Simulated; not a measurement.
# Zr2B6Cr2, r2SCAN: a self-consistent calculation at fixed positions

Program: an electronic-structure code (development build), plane waves with its own PAW datasets. The cell is a known structure type with other elements put in, at an estimated volume. It was generated, and needn't be a real material.

## Input

Lengths are in Å, energies in eV and positions fractional. Keys for the starting density, mixing and convergence are left out.

```yaml
crystal:
  lattice:
    - [6.303472, 0.0, 0.0]
    - [0.0, 2.925498, 0.0]
    - [-1.007274, 0.0, 4.907044]
  atoms:
    - { symbol: Zr, position: [0.2909, 0.25, 0.8236] }
    - { symbol: Zr, position: [0.7091, 0.75, 0.1764] }
    - { symbol: B, position: [0.992, 0.25, 0.41] }
    - { symbol: B, position: [0.008, 0.75, 0.59] }
    - { symbol: Cr, position: [0.7783, 0.25, 0.6903] }
    - { symbol: Cr, position: [0.2217, 0.75, 0.3097] }
    - { symbol: B, position: [0.996, 0.25, 0.085] }
    - { symbol: B, position: [0.004, 0.75, 0.915] }
    - { symbol: B, position: [0.475, 0.25, 0.416] }
    - { symbol: B, position: [0.525, 0.75, 0.584] }
kpoints:
  mp_grid: { grid: [3, 6, 4], shift: [0.0, 0.0, 0.5] }
magnetization:
  spin_polarized: false
scf:
  occupations: { method: fermi_dirac, width: 0.0686 }
  lower_state_search: "off"
hamiltonian:
  pseudopotentials: { kind: paw }
  xc: r2scan
basis:
  ecutwfc: 500
```

## Result

- Free energy: -16101.1303 eV per cell, -1610.1130 eV per atom (its zero depends on the PAW datasets)
- Energy extrapolated to zero smearing: -16101.1022 eV per cell
- Valence electrons: 70
- k-points at the start of the run: 24
- Spin: not polarised

Electrons near each atom are the smooth valence density's integral over a sphere (radii in Å: Zr 1.40, B 1.15, Cr 1.40). The spheres may overlap, only waves up to 11 Å⁻¹ are summed, and the values aren't ionic charges.

| Atom | Electrons |
|---|---|
| Zr 1 | 10.45 |
| Zr 2 | 10.45 |
| B 3 | 3.81 |
| B 4 | 3.81 |
| Cr 5 | 14.45 |
| Cr 6 | 14.45 |
| B 7 | 3.81 |
| B 8 | 3.81 |
| B 9 | 3.48 |
| B 10 | 3.48 |

Long-wave Fourier components of the smooth valence density, as its integral over the cell times exp(-iG·r), in electrons:

| h k l | d, Å | Re | Im |
|---|---|---|---|
| 1 0 0 | 6.175 | 4.46 | 0.00 |
| 0 0 1 | 4.907 | -4.55 | 0.00 |
| 1 0 -1 | 4.284 | 6.91 | 0.00 |
| 1 0 1 | 3.513 | -6.77 | 0.00 |
| 2 0 0 | 3.087 | -20.0 | 0.00 |
| 2 0 -1 | 2.888 | 9.95 | 0.00 |
| 1 1 0 | 2.644 | 7.09 | 0.00 |
| 1 -1 0 | 2.644 | -7.09 | 0.00 |
| 0 1 1 | 2.513 | 20.3 | 0.00 |
| 0 1 -1 | 2.513 | -20.3 | 0.00 |
| 1 0 -2 | 2.456 | -17.8 | 0.00 |
| 0 0 2 | 2.454 | -14.4 | 0.00 |
| 1 1 -1 | 2.416 | -8.77 | 0.00 |
| 1 -1 -1 | 2.416 | 8.77 | 0.00 |

This state isn't known to be the ground state.
